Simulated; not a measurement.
# Pr2O2, PBE +U: a self-consistent calculation at fixed positions

Program: an electronic-structure code (development build), plane waves with its own PAW datasets. The cell is a known structure type with other elements put in, at an estimated volume. It was generated, and needn't be a real material.

## Input

Lengths are in Å, energies in eV and positions fractional. Keys for the starting density, mixing and convergence are left out.

```yaml
crystal:
  lattice:
    - [2.615352, 2.615352, 5.230704]
    - [5.230704, 2.615352, 2.615352]
    - [2.615352, 5.230704, 2.615352]
  atoms:
    - { symbol: Pr, position: [0.0, 0.0, 0.0], spin: 2.0 }
    - { symbol: Pr, position: [0.5, 0.5, 0.5], spin: 2.0 }
    - { symbol: O, position: [0.25, 0.25, 0.25] }
    - { symbol: O, position: [0.75, 0.75, 0.75] }
kpoints:
  mp_grid: { grid: [6, 6, 6], shift: [0.0, 0.0, 0.0] }
magnetization:
  spin_polarized: true
scf:
  occupations: { method: fermi_dirac, width: 0.0536 }
hamiltonian:
  pseudopotentials: { kind: paw }
  xc: pbe
  hubbard:
    projectors: all-electron-ortho-atomic
    sites:
      - { species: Pr, l: f, u_eff: 2.27 }
      - { species: O, l: p, u_eff: 0.0 }
    v: [{ species: [Pr, O], l: [f, p], v: 1.09, r_cut: 3.138 }]
basis:
  ecutwfc: 420
```

## Result

- Free energy: -15009.2545 eV per cell, -3752.3136 eV per atom (its zero depends on the PAW datasets)
- Energy extrapolated to zero smearing: -15009.2438 eV per cell
- Valence electrons: 38
- k-points at the start of the run: 112 (the crystal's symmetry wasn't imposed)
- Spin: collinear
- Total spin moment of the cell: about 4.5 μB

Electrons near each atom are the smooth valence density's integral over a sphere (radii in Å: Pr 1.40, O 0.95). The spheres may overlap, only waves up to 11 Å⁻¹ are summed, and the values aren't ionic charges. The spin moments are the program's own, from other spheres that don't overlap.

| Atom | Electrons | Spin moment, μB |
|---|---|---|
| Pr 1 | 10.47 | 2.05 |
| Pr 2 | 10.47 | 2.05 |
| O 3 | 5.58 | -0.03 |
| O 4 | 5.58 | -0.03 |

Long-wave Fourier components of the smooth valence density, as its integral over the cell times exp(-iG·r), in electrons:

| h k l | d, Å | Re | Im |
|---|---|---|---|
| 0 1 1 | 3.020 | 2.37 | 0.00 |
| 2 2 2 | 3.020 | 2.37 | 0.00 |
| 1 0 1 | 3.020 | 2.37 | 0.00 |
| 1 1 0 | 3.020 | 2.37 | 0.00 |
| 1 1 2 | 2.615 | 17.2 | 0.00 |
| 1 2 1 | 2.615 | 17.2 | 0.00 |
| 2 1 1 | 2.615 | 17.2 | 0.00 |
| 2 2 1 | 2.400 | -0.02 | 0.00 |
| 1 2 2 | 2.400 | 0.02 | 0.00 |
| 3 2 3 | 1.849 | 8.97 | 0.00 |
| 3 3 2 | 1.849 | 9.03 | 0.00 |
| 0 1 -1 | 1.849 | 9.04 | 0.00 |
| 1 0 -1 | 1.849 | 8.97 | 0.00 |
| 1 -1 0 | 1.849 | 9.04 | 0.00 |

This state isn't known to be the ground state. An open f shell has many self-consistent states, and a run often ends in a higher one.
